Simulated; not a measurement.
# SnAs, PBEsol: a self-consistent calculation at fixed positions

Program: an electronic-structure code (development build), plane waves with its own PAW datasets. The cell matches entry 9008723 of the Crystallography Open Database, at 1.001 times its volume per atom.

## Input

Lengths are in Å, energies in eV and positions fractional. Keys for the starting density, mixing and convergence are left out.

```yaml
crystal:
  lattice:
    - [0.0, 2.84134861, 2.84134861]
    - [2.84134861, 0.0, 2.84134861]
    - [2.84134861, 2.84134861, 0.0]
  atoms:
    - { symbol: Sn, position: [0.0, 0.0, 0.0] }
    - { symbol: As, position: [0.5, 0.5, 0.5] }
kpoints:
  mp_grid: { grid: [6, 6, 6], shift: [0.0, 0.0, 0.0] }
magnetization:
  spin_polarized: false
scf:
  occupations: { method: fermi_dirac }
  lower_state_search: "off"
hamiltonian:
  pseudopotentials: { kind: paw }
  xc: pbesol
basis:
  ecutwfc: 420
```

## Result

- Free energy: -10762.9488 eV per cell, -5381.4744 eV per atom (its zero depends on the PAW datasets)
- Energy extrapolated to zero smearing: -10762.9333 eV per cell
- Valence electrons: 29
- k-points at the start of the run: 16
- Spin: not polarised

Electrons near each atom are the smooth valence density's integral over a sphere (radii in Å: Sn 1.40, As 1.40). The spheres may overlap, only waves up to 11 Å⁻¹ are summed, and the values aren't ionic charges.

| Atom | Electrons |
|---|---|
| Sn 1 | 12.20 |
| As 2 | 14.01 |

Long-wave Fourier components of the smooth valence density, as its integral over the cell times exp(-iG·r), in electrons:

| h k l | d, Å | Re | Im |
|---|---|---|---|
| 0 1 0 | 3.281 | -1.90 | 0.00 |
| 1 0 0 | 3.281 | -1.90 | 0.00 |
| 1 1 1 | 3.281 | -1.90 | 0.00 |
| 0 0 1 | 3.281 | -1.90 | 0.00 |
| 0 1 1 | 2.841 | 17.4 | 0.00 |
| 1 0 1 | 2.841 | 17.4 | 0.00 |
| 1 1 0 | 2.841 | 17.4 | 0.00 |
| 1 2 1 | 2.009 | 12.4 | 0.00 |
| 2 1 1 | 2.009 | 12.4 | 0.00 |
| 0 1 -1 | 2.009 | 12.4 | 0.00 |
| 1 0 -1 | 2.009 | 12.4 | 0.00 |
| 1 1 2 | 2.009 | 12.4 | 0.00 |
| 1 -1 0 | 2.009 | 12.4 | 0.00 |
| 0 1 2 | 1.713 | -1.85 | 0.00 |

This state isn't known to be the ground state.
